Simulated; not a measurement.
# BTe, PBE: a self-consistent calculation at fixed positions

Program: an electronic-structure code (development build), plane waves with its own PAW datasets. The cell is a known structure type with other elements put in, then strained and with its atoms displaced. It was generated, and needn't be a real material.

## Input

Lengths are in Å, energies in eV and positions fractional. Keys for the starting density, mixing and convergence are left out.

```yaml
crystal:
  lattice:
    - [-0.118713, 2.723699, 2.934234]
    - [2.765021, -0.048404, 2.863925]
    - [2.713999, 2.602368, 0.002618]
  atoms:
    - { symbol: B, position: [0.987684, 0.000814, 0.015566] }
    - { symbol: Te, position: [0.504425, 0.539472, 0.474999] }
kpoints:
  mp_grid: { grid: [5, 6, 6], shift: [0.0, 0.0, 0.5] }
magnetization:
  spin_polarized: false
scf:
  occupations: { method: fermi_dirac }
  lower_state_search: "off"
hamiltonian:
  pseudopotentials: { kind: paw }
  xc: pbe
basis:
  ecutwfc: 420
```

## Result

- Free energy: -7133.2461 eV per cell, -3566.6230 eV per atom (its zero depends on the PAW datasets)
- Energy extrapolated to zero smearing: -7133.2328 eV per cell
- Valence electrons: 19
- k-points at the start of the run: 90
- Spin: not polarised

Electrons near each atom are the smooth valence density's integral over a sphere (radii in Å: B 1.15, Te 1.40). The spheres may overlap, only waves up to 11 Å⁻¹ are summed, and the values aren't ionic charges.

| Atom | Electrons |
|---|---|
| B 1 | 2.15 |
| Te 2 | 13.91 |

Long-wave Fourier components of the smooth valence density, as its integral over the cell times exp(-iG·r), in electrons:

| h k l | d, Å | Re | Im |
|---|---|---|---|
| 1 0 0 | 3.344 | -8.71 | 0.40 |
| 0 1 0 | 3.236 | -8.22 | 2.43 |
| 1 1 1 | 3.155 | -8.31 | 1.12 |
| 0 0 1 | 3.149 | -8.24 | -1.65 |
| 1 1 0 | 2.896 | 9.82 | -2.37 |
| 0 1 1 | 2.794 | 9.77 | -0.90 |
| 1 0 1 | 2.683 | 9.33 | 1.06 |
| 1 0 -1 | 2.034 | 6.40 | -1.06 |
| 1 -1 0 | 1.998 | 6.17 | 1.33 |
| 2 1 1 | 1.993 | 6.23 | -0.86 |
| 1 2 1 | 1.989 | 5.89 | -2.14 |
| 0 1 -1 | 1.944 | 5.60 | -2.23 |
| 1 1 2 | 1.879 | 5.73 | 0.17 |
| 2 1 0 | 1.763 | -4.62 | 1.47 |

This state isn't known to be the ground state.
